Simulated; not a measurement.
# Sr2GaTaO6, PBE: a self-consistent calculation at fixed positions

Program: an electronic-structure code (development build), plane waves with its own PAW datasets. The cell is disordered. It was generated, and needn't be a real material.

## Input

Lengths are in Å, energies in eV and positions fractional. Keys for the starting density, mixing and convergence are left out.

```yaml
crystal:
  lattice:
    - [4.484206, -0.728857, -0.211563]
    - [0.45797, 5.362559, 1.064353]
    - [0.325484, 0.620652, 5.530876]
  atoms:
    - { symbol: Sr, position: [0.58665, 0.338132, 0.897604] }
    - { symbol: Sr, position: [0.312896, 0.856653, 0.494237] }
    - { symbol: Ga, position: [0.074372, 0.236635, 0.654432] }
    - { symbol: Ta, position: [0.095815, 0.664561, 0.05228] }
    - { symbol: O, position: [0.556433, 0.856302, 0.892177] }
    - { symbol: O, position: [0.85606, 0.974135, 0.160948] }
    - { symbol: O, position: [0.715973, 0.366852, 0.407835] }
    - { symbol: O, position: [0.931108, 0.163288, 0.341456] }
    - { symbol: O, position: [0.692784, 0.682276, 0.297145] }
    - { symbol: O, position: [0.080998, 0.240071, 0.055151] }
kpoints:
  mp_grid: { grid: [4, 4, 4], shift: [0.5, 0.5, 0.5] }
magnetization:
  spin_polarized: false
scf:
  occupations: { method: fermi_dirac }
  lower_state_search: "off"
hamiltonian:
  pseudopotentials: { kind: paw }
  xc: pbe
basis:
  ecutwfc: 420
```

## Result

- Free energy: -24192.0862 eV per cell, -2419.2086 eV per atom (its zero depends on the PAW datasets)
- Energy extrapolated to zero smearing: -24192.0032 eV per cell
- Valence electrons: 82
- k-points at the start of the run: 32
- Spin: not polarised

Electrons near each atom are the smooth valence density's integral over a sphere (radii in Å: Sr 1.40, Ga 1.40, Ta 1.40, O 0.95). The spheres may overlap, only waves up to 11 Å⁻¹ are summed, and the values aren't ionic charges.

| Atom | Electrons |
|---|---|
| Sr 1 | 8.26 |
| Sr 2 | 8.23 |
| Ga 3 | 12.24 |
| Ta 4 | 10.93 |
| O 5 | 5.53 |
| O 6 | 5.63 |
| O 7 | 5.58 |
| O 8 | 5.68 |
| O 9 | 5.60 |
| O 10 | 5.69 |

Long-wave Fourier components of the smooth valence density, as its integral over the cell times exp(-iG·r), in electrons:

| h k l | d, Å | Re | Im |
|---|---|---|---|
| 0 0 1 | 5.306 | 4.83 | -5.22 |
| 0 1 0 | 5.204 | 2.54 | -6.92 |
| 1 0 0 | 4.531 | 13.4 | 2.61 |
| 0 1 1 | 4.462 | 5.80 | 6.11 |
| 1 -1 0 | 3.572 | -0.09 | 10.5 |
| 1 0 1 | 3.481 | 10.4 | -4.95 |
| 1 0 -1 | 3.412 | -9.83 | 6.03 |
| 1 1 0 | 3.281 | 4.55 | -14.4 |
| 1 -1 -1 | 3.273 | 1.55 | 1.04 |
| 0 1 -1 | 3.250 | -10.6 | 6.66 |
| 1 1 1 | 3.093 | 0.23 | 11.2 |
| 1 -1 1 | 2.727 | -2.40 | -1.59 |
| 0 1 2 | 2.726 | -5.42 | -0.19 |
| 0 2 1 | 2.684 | -6.50 | -7.20 |

This state isn't known to be the ground state.
